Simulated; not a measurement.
# Al4TbGe2Ni, PBE: a self-consistent calculation at fixed positions

Program: an electronic-structure code (development build), plane waves with its own PAW datasets. The cell is a crystal's, with a point defect. It was generated, and needn't be a real material.

## Input

Lengths are in Å, energies in eV and positions fractional. Keys for the starting density, mixing and convergence are left out.

```yaml
crystal:
  lattice:
    - [-0.03727, 4.122643, -0.11109]
    - [4.255574, -0.03727, 0.020675]
    - [2.060788, 2.302552, -10.046656]
  atoms:
    - { symbol: Al, position: [0.09333, 0.558654, 0.851161] }
    - { symbol: Al, position: [0.546501, 0.032154, 0.865978] }
    - { symbol: Al, position: [0.909452, 0.443459, 0.14023] }
    - { symbol: Al, position: [0.44695, 0.967092, 0.116515] }
    - { symbol: Tb, position: [0.204985, 0.125713, 0.627863] }
    - { symbol: Ge, position: [0.354041, 0.37471, 0.32126] }
    - { symbol: Ge, position: [0.686091, 0.720975, 0.662523] }
    - { symbol: Ni, position: [0.991087, 0.972579, 0.012455] }
kpoints:
  mp_grid: { grid: [5, 4, 2], shift: [0.0, 0.0, 0.0] }
magnetization:
  spin_polarized: false
scf:
  occupations: { method: fermi_dirac }
  lower_state_search: "off"
hamiltonian:
  pseudopotentials: { kind: paw }
  xc: pbe
basis:
  ecutwfc: 420
```

## Result

- Free energy: -26519.9831 eV per cell, -3314.9979 eV per atom (its zero depends on the PAW datasets)
- Energy extrapolated to zero smearing: -26519.5558 eV per cell
- Valence electrons: 77
- k-points at the start of the run: 22
- Spin: not polarised

Electrons near each atom are the smooth valence density's integral over a sphere (radii in Å: Al 1.40, Tb 1.40, Ge 1.40, Ni 1.38). The spheres may overlap, only waves up to 11 Å⁻¹ are summed, and the values aren't ionic charges.

| Atom | Electrons |
|---|---|
| Al 1 | 2.04 |
| Al 2 | 2.19 |
| Al 3 | 2.08 |
| Al 4 | 2.20 |
| Tb 5 | 17.00 |
| Ge 6 | 12.70 |
| Ge 7 | 13.05 |
| Ni 8 | 18.02 |

Long-wave Fourier components of the smooth valence density, as its integral over the cell times exp(-iG·r), in electrons:

| h k l | d, Å | Re | Im |
|---|---|---|---|
| 0 0 1 | 9.991 | -0.98 | 11.2 |
| 0 0 2 | 4.995 | 1.59 | -19.3 |
| 0 1 0 | 4.169 | 15.5 | -4.22 |
| 0 1 1 | 4.154 | 3.52 | 18.9 |
| 1 0 1 | 4.076 | 11.0 | 12.6 |
| 1 0 0 | 3.992 | 7.87 | -11.1 |
| 0 1 -1 | 3.600 | 21.6 | -3.99 |
| 1 0 2 | 3.588 | 23.2 | -5.20 |
| 0 1 2 | 3.571 | 25.9 | -12.8 |
| 1 0 -1 | 3.423 | 22.7 | 4.21 |
| 0 0 3 | 3.330 | 41.3 | 7.65 |
| 1 -1 0 | 2.985 | 40.8 | -3.80 |
| 1 0 3 | 2.947 | 14.5 | -8.64 |
| 1 1 1 | 2.934 | 40.4 | -2.12 |

This state isn't known to be the ground state.
